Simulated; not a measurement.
# Au3Hg3Y3, r2SCAN: a self-consistent calculation at fixed positions

Program: an electronic-structure code (development build), plane waves with its own PAW datasets. The cell is a known structure type with other elements put in, then strained and with its atoms displaced. It was generated, and needn't be a real material.

## Input

Lengths are in Å, energies in eV and positions fractional. Keys for the starting density, mixing and convergence are left out.

```yaml
crystal:
  lattice:
    - [3.979628, 6.904565, -0.058488]
    - [-3.979367, 6.904415, -0.054149]
    - [-0.002101, -0.031483, 3.835543]
  atoms:
    - { symbol: Au, position: [0.997062, 0.026086, 0.537813] }
    - { symbol: Hg, position: [0.21294, 0.786125, 0.072277] }
    - { symbol: Hg, position: [0.737247, 0.036498, 0.971674] }
    - { symbol: Hg, position: [0.022572, 0.241719, 0.009719] }
    - { symbol: Au, position: [0.310364, 0.352069, 0.043078] }
    - { symbol: Au, position: [0.675254, 0.63165, 0.939009] }
    - { symbol: "Y", position: [0.579509, 0.445533, 0.50877] }
    - { symbol: "Y", position: [0.430261, 0.98256, 0.504128] }
    - { symbol: "Y", position: [0.009462, 0.565404, 0.513955] }
kpoints:
  mp_grid: { grid: [3, 3, 5], shift: [0.5, 0.5, 0.5] }
magnetization:
  spin_polarized: false
scf:
  occupations: { method: cold, width: 0.0289 }
  lower_state_search: "off"
hamiltonian:
  pseudopotentials: { kind: paw }
  xc: r2scan
basis:
  ecutwfc: 500
```

## Result

- Free energy: -92557.9065 eV per cell, -10284.2118 eV per atom (its zero depends on the PAW datasets)
- Energy extrapolated to zero smearing: -92557.9063 eV per cell
- Valence electrons: 150
- k-points at the start of the run: 23
- Spin: not polarised

Electrons near each atom are the smooth valence density's integral over a sphere (radii in Å: Au 1.40, Hg 1.40, Y 1.40). The spheres may overlap, only waves up to 11 Å⁻¹ are summed, and the values aren't ionic charges.

| Atom | Electrons |
|---|---|
| Au 1 | 18.12 |
| Hg 2 | 18.73 |
| Hg 3 | 18.66 |
| Hg 4 | 18.80 |
| Au 5 | 17.94 |
| Au 6 | 18.03 |
| Y 7 | 8.85 |
| Y 8 | 8.70 |
| Y 9 | 8.78 |

Long-wave Fourier components of the smooth valence density, as its integral over the cell times exp(-iG·r), in electrons:

| h k l | d, Å | Re | Im |
|---|---|---|---|
| 1 1 0 | 6.904 | 14.2 | -6.04 |
| 1 0 0 | 6.896 | 16.5 | -2.50 |
| 0 1 0 | 6.895 | 9.69 | -6.90 |
| 2 1 0 | 3.984 | 20.1 | -12.9 |
| 1 2 0 | 3.984 | 27.3 | 18.6 |
| 1 -1 0 | 3.979 | 18.2 | 15.5 |
| 0 0 1 | 3.835 | 35.8 | 1.15 |
| 2 2 0 | 3.452 | -4.49 | -1.55 |
| 2 0 0 | 3.448 | -4.04 | -14.7 |
| 0 2 0 | 3.448 | 8.32 | -5.50 |
| 1 1 -1 | 3.376 | -10.3 | 5.10 |
| 1 0 -1 | 3.365 | 13.4 | -1.40 |
| 0 1 -1 | 3.362 | -5.84 | -6.94 |
| 0 1 1 | 3.341 | -6.63 | -2.66 |

This state isn't known to be the ground state.
